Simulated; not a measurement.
# GdO, BLYP: a self-consistent calculation at fixed positions

Program: an electronic-structure code (development build), plane waves with its own PAW datasets. The cell matches entry 1539084 of the Crystallography Open Database, at 0.996 times its volume per atom.

## Input

Lengths are in Å, energies in eV and positions fractional. Keys for the starting density, mixing and convergence are left out.

```yaml
crystal:
  lattice:
    - [0.0, 2.696416, 2.696416]
    - [2.696416, 0.0, 2.696416]
    - [2.696416, 2.696416, 0.0]
  atoms:
    - { symbol: Gd, position: [0.0, 0.0, 0.0] }
    - { symbol: O, position: [0.25, 0.25, 0.25] }
kpoints:
  mp_grid: { grid: [6, 6, 6], shift: [0.0, 0.0, 0.0] }
magnetization:
  spin_polarized: false
scf:
  occupations: { method: fermi_dirac }
  lower_state_search: "off"
hamiltonian:
  pseudopotentials: { kind: paw }
  xc: blyp
basis:
  ecutwfc: 420
```

## Result

- Free energy: -9919.5927 eV per cell, -4959.7963 eV per atom (its zero depends on the PAW datasets)
- Energy extrapolated to zero smearing: -9919.3071 eV per cell
- Valence electrons: 24
- k-points at the start of the run: 16
- Spin: not polarised

Electrons near each atom are the smooth valence density's integral over a sphere (radii in Å: Gd 1.40, O 0.95). The spheres may overlap, only waves up to 11 Å⁻¹ are summed, and the values aren't ionic charges.

| Atom | Electrons |
|---|---|
| Gd 1 | 15.97 |
| O 2 | 5.68 |

Long-wave Fourier components of the smooth valence density, as its integral over the cell times exp(-iG·r), in electrons:

| h k l | d, Å | Re | Im |
|---|---|---|---|
| 0 0 1 | 3.114 | 11.0 | -4.67 |
| 0 1 0 | 3.114 | 11.0 | -4.67 |
| 1 0 0 | 3.114 | 11.0 | -4.67 |
| 1 1 1 | 3.114 | 11.0 | 4.67 |
| 0 1 1 | 2.696 | 5.42 | 0.00 |
| 1 0 1 | 2.696 | 5.42 | 0.00 |
| 1 1 0 | 2.696 | 5.42 | 0.00 |
| 0 1 -1 | 1.907 | 8.98 | 0.00 |
| 1 0 -1 | 1.907 | 8.98 | 0.00 |
| 1 1 2 | 1.907 | 8.98 | 0.00 |
| 1 2 1 | 1.907 | 8.98 | 0.00 |
| 1 -1 0 | 1.907 | 8.98 | 0.00 |
| 2 1 1 | 1.907 | 8.98 | 0.00 |
| 1 1 -1 | 1.626 | 4.48 | -2.12 |

A later search on this cell and these settings reached a state 51 meV per atom lower, so the state above isn't the ground state.
